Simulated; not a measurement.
# Ga2H2Cl6N2, r2SCAN: a self-consistent calculation at fixed positions

Program: an electronic-structure code (development build), plane waves with its own PAW datasets. The cell is a known structure type with other elements put in, at an estimated volume. It was generated, and needn't be a real material.

## Input

Lengths are in Å, energies in eV and positions fractional. Keys for the starting density, mixing and convergence are left out.

```yaml
crystal:
  lattice:
    - [7.491028, 0.0, 0.0]
    - [-3.187398, 4.061889, 4.687363]
    - [-0.342412, -2.73593, 4.687363]
  atoms:
    - { symbol: Ga, position: [0.1456, 0.5265, 0.7458] }
    - { symbol: Ga, position: [0.8544, 0.4735, 0.2542] }
    - { symbol: H, position: [0.3209, 0.1882, 0.7048] }
    - { symbol: H, position: [0.6791, 0.8118, 0.2952] }
    - { symbol: Cl, position: [0.0706, 0.3359, 0.1436] }
    - { symbol: Cl, position: [0.9294, 0.6641, 0.8564] }
    - { symbol: Cl, position: [0.3901, 0.8111, 0.7805] }
    - { symbol: Cl, position: [0.6099, 0.1889, 0.2195] }
    - { symbol: Cl, position: [0.1444, 0.7255, 0.3465] }
    - { symbol: Cl, position: [0.8556, 0.2745, 0.6535] }
    - { symbol: "N", position: [0.256, 0.403, 0.704] }
    - { symbol: "N", position: [0.744, 0.597, 0.296] }
kpoints:
  mp_grid: { grid: [3, 3, 4], shift: [0.5, 0.5, 0.0] }
magnetization:
  spin_polarized: false
scf:
  occupations: { method: gaussian, width: 0.0209 }
  lower_state_search: "off"
hamiltonian:
  pseudopotentials: { kind: paw }
  xc: r2scan
basis:
  ecutwfc: 500
```

## Result

- Free energy: -14869.2479 eV per cell, -1239.1040 eV per atom (its zero depends on the PAW datasets)
- Energy extrapolated to zero smearing: -14869.2468 eV per cell
- Valence electrons: 80
- k-points at the start of the run: 19
- Spin: not polarised

Electrons near each atom are the smooth valence density's integral over a sphere (radii in Å: Ga 1.40, H 0.66, Cl 1.28, N 1.02). The spheres may overlap, only waves up to 11 Å⁻¹ are summed, and the values aren't ionic charges.

| Atom | Electrons |
|---|---|
| Ga 1 | 14.40 |
| Ga 2 | 14.40 |
| H 3 | 0.35 |
| H 4 | 0.35 |
| Cl 5 | 6.38 |
| Cl 6 | 6.38 |
| Cl 7 | 6.33 |
| Cl 8 | 6.33 |
| Cl 9 | 6.35 |
| Cl 10 | 6.35 |
| N 11 | 4.81 |
| N 12 | 4.81 |

Long-wave Fourier components of the smooth valence density, as its integral over the cell times exp(-iG·r), in electrons:

| h k l | d, Å | Re | Im |
|---|---|---|---|
| 1 0 0 | 6.632 | 22.2 | 0.00 |
| 1 -1 0 | 5.972 | -31.9 | 0.00 |
| 0 1 0 | 5.871 | -32.8 | 0.00 |
| 0 0 1 | 5.137 | -0.74 | 0.00 |
| 0 1 1 | 4.687 | -5.24 | 0.00 |
| 1 -1 -1 | 4.464 | 22.2 | 0.00 |
| 1 0 1 | 4.264 | 22.5 | 0.00 |
| 1 0 -1 | 3.885 | -20.8 | 0.00 |
| 2 -1 0 | 3.713 | 10.3 | 0.00 |
| 1 1 0 | 3.640 | -13.1 | 0.00 |
| 1 -1 1 | 3.499 | -17.7 | 0.00 |
| 1 1 1 | 3.404 | -18.9 | 0.00 |
| 0 1 -1 | 3.365 | 5.39 | 0.00 |
| 2 0 0 | 3.316 | -8.07 | 0.00 |

This state isn't known to be the ground state.
